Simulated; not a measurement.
# Zn9Y9, PBE: a self-consistent calculation at fixed positions

Program: an electronic-structure code (development build), plane waves with its own PAW datasets. The cell is a slab in vacuum. It was generated, and needn't be a real material.

## Input

Lengths are in Å, energies in eV and positions fractional. Keys for the starting density, mixing and convergence are left out.

```yaml
crystal:
  lattice:
    - [3.522833, 0.0, 0.0]
    - [-0.042406, 5.004763, 0.0]
    - [0.0, 0.0, 29.482942]
  atoms:
    - { symbol: Zn, position: [0.502307, 0.767986, 0.041535] }
    - { symbol: Zn, position: [0.497799, 0.250262, 0.130155] }
    - { symbol: Zn, position: [0.480186, 0.74231, 0.213842] }
    - { symbol: Zn, position: [0.477449, 0.252674, 0.294999] }
    - { symbol: Zn, position: [0.504268, 0.764032, 0.381448] }
    - { symbol: Zn, position: [0.454199, 0.262125, 0.465204] }
    - { symbol: Zn, position: [0.449143, 0.785372, 0.547369] }
    - { symbol: Zn, position: [0.453873, 0.262459, 0.633276] }
    - { symbol: Zn, position: [0.457847, 0.764537, 0.717745] }
    - { symbol: "Y", position: [0.019588, 0.243733, 0.043287] }
    - { symbol: "Y", position: [0.987107, 0.750302, 0.126463] }
    - { symbol: "Y", position: [0.964547, 0.272956, 0.20973] }
    - { symbol: "Y", position: [0.96052, 0.771741, 0.295247] }
    - { symbol: "Y", position: [0.970179, 0.273658, 0.379361] }
    - { symbol: "Y", position: [0.978899, 0.761999, 0.461962] }
    - { symbol: "Y", position: [0.968604, 0.28223, 0.546003] }
    - { symbol: "Y", position: [0.951075, 0.799789, 0.628913] }
    - { symbol: "Y", position: [0.948247, 0.257597, 0.715362] }
kpoints:
  mp_grid: { grid: [5, 4, 1], shift: [0.0, 0.5, 0.0] }
magnetization:
  spin_polarized: false
scf:
  occupations: { method: fermi_dirac }
  lower_state_search: "off"
hamiltonian:
  pseudopotentials: { kind: paw }
  xc: pbe
basis:
  ecutwfc: 420
```

## Result

- Free energy: -64513.4110 eV per cell, -3584.0784 eV per atom (its zero depends on the PAW datasets)
- Energy extrapolated to zero smearing: -64513.1050 eV per cell
- Valence electrons: 207
- k-points at the start of the run: 10
- Spin: not polarised

Electrons near each atom are the smooth valence density's integral over a sphere (radii in Å: Zn 1.40, Y 1.40). The spheres may overlap, only waves up to 11 Å⁻¹ are summed, and the values aren't ionic charges.

| Atom | Electrons |
|---|---|
| Zn 1 | 11.19 |
| Zn 2 | 11.31 |
| Zn 3 | 11.29 |
| Zn 4 | 11.29 |
| Zn 5 | 11.32 |
| Zn 6 | 11.30 |
| Zn 7 | 11.30 |
| Zn 8 | 11.30 |
| Zn 9 | 11.15 |
| Y 10 | 8.85 |
| Y 11 | 8.91 |
| Y 12 | 8.92 |
| Y 13 | 8.90 |
| Y 14 | 8.91 |
| Y 15 | 8.91 |
| Y 16 | 8.91 |
| Y 17 | 8.90 |
| Y 18 | 8.84 |

Long-wave Fourier components of the smooth valence density, as its integral over the cell times exp(-iG·r), in electrons:

| h k l | d, Å | Re | Im |
|---|---|---|---|
| 0 0 1 | 29.483 | -44.2 | -41.7 |
| 0 0 2 | 14.742 | -2.34 | -43.6 |
| 0 0 3 | 9.828 | 13.7 | -17.0 |
| 0 0 4 | 7.371 | 3.57 | 0.59 |
| 0 0 5 | 5.897 | -9.10 | -7.53 |
| 0 1 0 | 5.005 | 3.26 | 2.12 |
| 0 1 1 | 4.934 | -1.85 | 4.17 |
| 0 1 -1 | 4.934 | 0.36 | -0.93 |
| 0 0 6 | 4.914 | -3.09 | -17.8 |
| 0 1 2 | 4.739 | 0.02 | -1.33 |
| 0 1 -2 | 4.739 | 3.52 | 2.74 |
| 0 1 3 | 4.460 | 6.06 | 1.70 |
| 0 1 -3 | 4.460 | 1.46 | 2.18 |
| 0 0 7 | 4.212 | 9.16 | -12.1 |

This state isn't known to be the ground state.
